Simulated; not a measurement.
# K4Hg2O4, r2SCAN: a self-consistent calculation at fixed positions

Program: an electronic-structure code (development build), plane waves with its own PAW datasets. The cell is strained, with displaced atoms. It was generated, and needn't be a real material.

## Input

Lengths are in Å, energies in eV and positions fractional. Keys for the starting density, mixing and convergence are left out.

```yaml
crystal:
  lattice:
    - [-0.054493, 7.938758, 0.055542]
    - [3.979574, -0.027247, -0.055036]
    - [2.073401, 1.922001, -7.041129]
  atoms:
    - { symbol: K, position: [0.16936, 0.276364, 0.332248] }
    - { symbol: K, position: [0.666213, 0.348935, 0.322155] }
    - { symbol: K, position: [0.333847, 0.663924, 0.658683] }
    - { symbol: K, position: [0.849826, 0.682991, 0.681735] }
    - { symbol: Hg, position: [0.005141, 0.976173, 0.002165] }
    - { symbol: Hg, position: [0.511386, 0.979498, 0.010617] }
    - { symbol: O, position: [0.066414, 0.150162, 0.710742] }
    - { symbol: O, position: [0.577145, 0.104209, 0.720602] }
    - { symbol: O, position: [0.43614, 0.855821, 0.279284] }
    - { symbol: O, position: [0.920191, 0.845575, 0.289125] }
kpoints:
  mp_grid: { grid: [3, 5, 3], shift: [0.0, 0.5, 0.5] }
magnetization:
  spin_polarized: false
scf:
  occupations: { method: fermi_dirac }
  lower_state_search: "off"
hamiltonian:
  pseudopotentials: { kind: paw }
  xc: r2scan
basis:
  ecutwfc: 500
```

## Result

- Free energy: -36100.9851 eV per cell, -3610.0985 eV per atom (its zero depends on the PAW datasets)
- Energy extrapolated to zero smearing: -36100.9851 eV per cell
- Valence electrons: 100
- k-points at the start of the run: 23
- Spin: not polarised

Electrons near each atom are the smooth valence density's integral over a sphere (radii in Å: K 1.40, Hg 1.40, O 0.95). The spheres may overlap, only waves up to 11 Å⁻¹ are summed, and the values aren't ionic charges.

| Atom | Electrons |
|---|---|
| K 1 | 7.86 |
| K 2 | 7.87 |
| K 3 | 7.86 |
| K 4 | 7.88 |
| Hg 5 | 18.74 |
| Hg 6 | 18.92 |
| O 7 | 5.58 |
| O 8 | 5.56 |
| O 9 | 5.67 |
| O 10 | 5.57 |

Long-wave Fourier components of the smooth valence density, as the integral over the cell of the density times exp(-iG·r), in electrons:

| h k l | d, Å | Re | Im |
|---|---|---|---|
| 1 0 0 | 7.666 | 0.46 | 1.15 |
| 0 0 1 | 7.025 | 16.2 | -1.54 |
| 1 0 1 | 6.015 | -0.26 | 4.24 |
| 1 0 -1 | 4.617 | -0.67 | -0.49 |
| 0 1 1 | 3.856 | 27.6 | 2.92 |
| 2 0 0 | 3.833 | 31.0 | -2.46 |
| 2 0 1 | 3.806 | 28.5 | -3.37 |
| 0 1 0 | 3.800 | 32.2 | 4.89 |
| 1 0 2 | 3.563 | -1.03 | -0.16 |
| 1 -1 0 | 3.534 | 1.76 | 0.45 |
| 1 1 1 | 3.518 | -3.36 | 1.31 |
| 0 0 2 | 3.513 | -3.40 | -2.37 |
| 1 -1 -1 | 3.376 | 1.31 | 1.15 |
| 1 1 0 | 3.289 | -1.44 | -0.57 |

This state isn't known to be the ground state.
